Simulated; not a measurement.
# GePd, a composed functional: a self-consistent calculation at fixed positions

Program: an electronic-structure code (development build), plane waves with its own PAW datasets. The cell is a known structure type with other elements put in, at an estimated volume. It was generated, and needn't be a real material.

## Input

Lengths are in Å, energies in eV and positions fractional. Keys for the starting density, mixing and convergence are left out.

```yaml
crystal:
  lattice:
    - [3.053814, 0.0, 0.0]
    - [0.0, 3.053814, 0.0]
    - [0.0, 0.0, 3.053814]
  atoms:
    - { symbol: Ge, position: [0.0, 0.0, 0.0] }
    - { symbol: Pd, position: [0.5, 0.5, 0.5] }
kpoints:
  mp_grid: { grid: [4, 4, 4], shift: [0, 0, 0] }
magnetization:
  spin_polarized: false
scf:
  occupations: { method: fermi_dirac }
hamiltonian:
  pseudopotentials: { kind: paw }
  xc: { preset: r2scan0, exx: 0.193 }
basis:
  ecutwfc: 500
```

## Result

The hybrid ran on the mesh above. Its free energy and density were then corrected to a 6×6×6 mesh, by adding the change that an r2SCAN run showed between the two meshes.

- Free energy: -11287.3463 eV per cell, -5643.6732 eV per atom (its zero depends on the PAW datasets)
- Valence electrons: 32
- k-points at the start of the run: 10
- Spin: not polarised

Electrons near each atom are the smooth valence density's integral over a sphere (radii in Å: Ge 1.40, Pd 1.40). The spheres may overlap, only waves up to 11 Å⁻¹ are summed, and the values aren't ionic charges.

| Atom | Electrons |
|---|---|
| Ge 1 | 13.02 |
| Pd 2 | 17.69 |

Long-wave Fourier components of the smooth valence density, as its integral over the cell times exp(-iG·r), in electrons:

| h k l | d, Å | Re | Im |
|---|---|---|---|
| 0 0 1 | 3.054 | -2.13 | 0.00 |
| 0 1 0 | 3.054 | -2.13 | 0.00 |
| 1 0 0 | 3.054 | -2.13 | 0.00 |
| 0 1 1 | 2.159 | 16.0 | 0.00 |
| 0 1 -1 | 2.159 | 16.0 | 0.00 |
| 1 0 1 | 2.159 | 16.0 | 0.00 |
| 1 0 -1 | 2.159 | 16.0 | 0.00 |
| 1 1 0 | 2.159 | 16.0 | 0.00 |
| 1 -1 0 | 2.159 | 16.0 | 0.00 |
| 1 1 1 | 1.763 | 0.57 | 0.00 |
| 1 1 -1 | 1.763 | 0.57 | 0.00 |
| 1 -1 1 | 1.763 | 0.57 | 0.00 |
| 1 -1 -1 | 1.763 | 0.57 | 0.00 |
| 0 0 2 | 1.527 | 10.2 | 0.00 |

This state isn't known to be the ground state.
